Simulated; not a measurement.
# P4Zr8, PBE: a self-consistent calculation at fixed positions

Program: an electronic-structure code (development build), plane waves with its own PAW datasets. The cell is a known structure type with other elements put in, at an estimated volume. It was generated, and needn't be a real material.

## Input

Lengths are in Å, energies in eV and positions fractional. Keys for the starting density, mixing and convergence are left out.

```yaml
crystal:
  lattice:
    - [5.203695, 0.0, 0.0]
    - [0.0, 6.621386, 0.0]
    - [0.0, 0.0, 5.725713]
  atoms:
    - { symbol: P, position: [0.0, 0.375, 0.25] }
    - { symbol: P, position: [0.5, 0.125, 0.75] }
    - { symbol: P, position: [0.0, 0.625, 0.75] }
    - { symbol: P, position: [0.5, 0.875, 0.25] }
    - { symbol: Zr, position: [0.245, 0.125, 0.083] }
    - { symbol: Zr, position: [0.255, 0.375, 0.583] }
    - { symbol: Zr, position: [0.745, 0.375, 0.917] }
    - { symbol: Zr, position: [0.755, 0.125, 0.417] }
    - { symbol: Zr, position: [0.755, 0.875, 0.917] }
    - { symbol: Zr, position: [0.745, 0.625, 0.417] }
    - { symbol: Zr, position: [0.255, 0.625, 0.083] }
    - { symbol: Zr, position: [0.245, 0.875, 0.583] }
kpoints:
  mp_grid: { grid: [4, 3, 3], shift: [0.5, 0.0, 0.0] }
magnetization:
  spin_polarized: false
scf:
  occupations: { method: fermi_dirac, width: 0.0277 }
  lower_state_search: "off"
hamiltonian:
  pseudopotentials: { kind: paw }
  xc: pbe
basis:
  ecutwfc: 420
```

## Result

- Free energy: -36494.7220 eV per cell, -3041.2268 eV per atom (its zero depends on the PAW datasets)
- Energy extrapolated to zero smearing: -36494.7015 eV per cell
- Valence electrons: 116
- k-points at the start of the run: 8
- Spin: not polarised

Electrons near each atom are the smooth valence density's integral over a sphere (radii in Å: P 1.39, Zr 1.40). The spheres may overlap, only waves up to 11 Å⁻¹ are summed, and the values aren't ionic charges.

| Atom | Electrons |
|---|---|
| P 1 | 6.01 |
| P 2 | 6.01 |
| P 3 | 6.01 |
| P 4 | 6.01 |
| Zr 5 | 10.64 |
| Zr 6 | 10.64 |
| Zr 7 | 10.64 |
| Zr 8 | 10.64 |
| Zr 9 | 10.64 |
| Zr 10 | 10.64 |
| Zr 11 | 10.64 |
| Zr 12 | 10.64 |

Long-wave Fourier components of the smooth valence density, as its integral over the cell times exp(-iG·r), in electrons:

| h k l | d, Å | Re | Im |
|---|---|---|---|
| 1 1 0 | 4.091 | -7.12 | 0.00 |
| 1 -1 0 | 4.091 | -7.12 | 0.00 |
| 1 1 1 | 3.329 | -7.06 | 0.00 |
| 1 1 -1 | 3.329 | 7.06 | 0.00 |
| 1 -1 1 | 3.329 | 7.06 | 0.00 |
| 1 -1 -1 | 3.329 | -7.06 | 0.00 |
| 0 2 0 | 3.311 | -0.06 | 0.00 |
| 0 2 1 | 2.866 | -15.6 | 0.00 |
| 0 2 -1 | 2.866 | 15.6 | 0.00 |
| 0 0 2 | 2.863 | 15.8 | 0.00 |
| 2 0 0 | 2.602 | -34.3 | 0.00 |
| 1 2 1 | 2.510 | -32.6 | 0.00 |
| 1 2 -1 | 2.510 | -32.6 | 0.00 |
| 1 -2 1 | 2.510 | 32.6 | 0.00 |

This state isn't known to be the ground state.
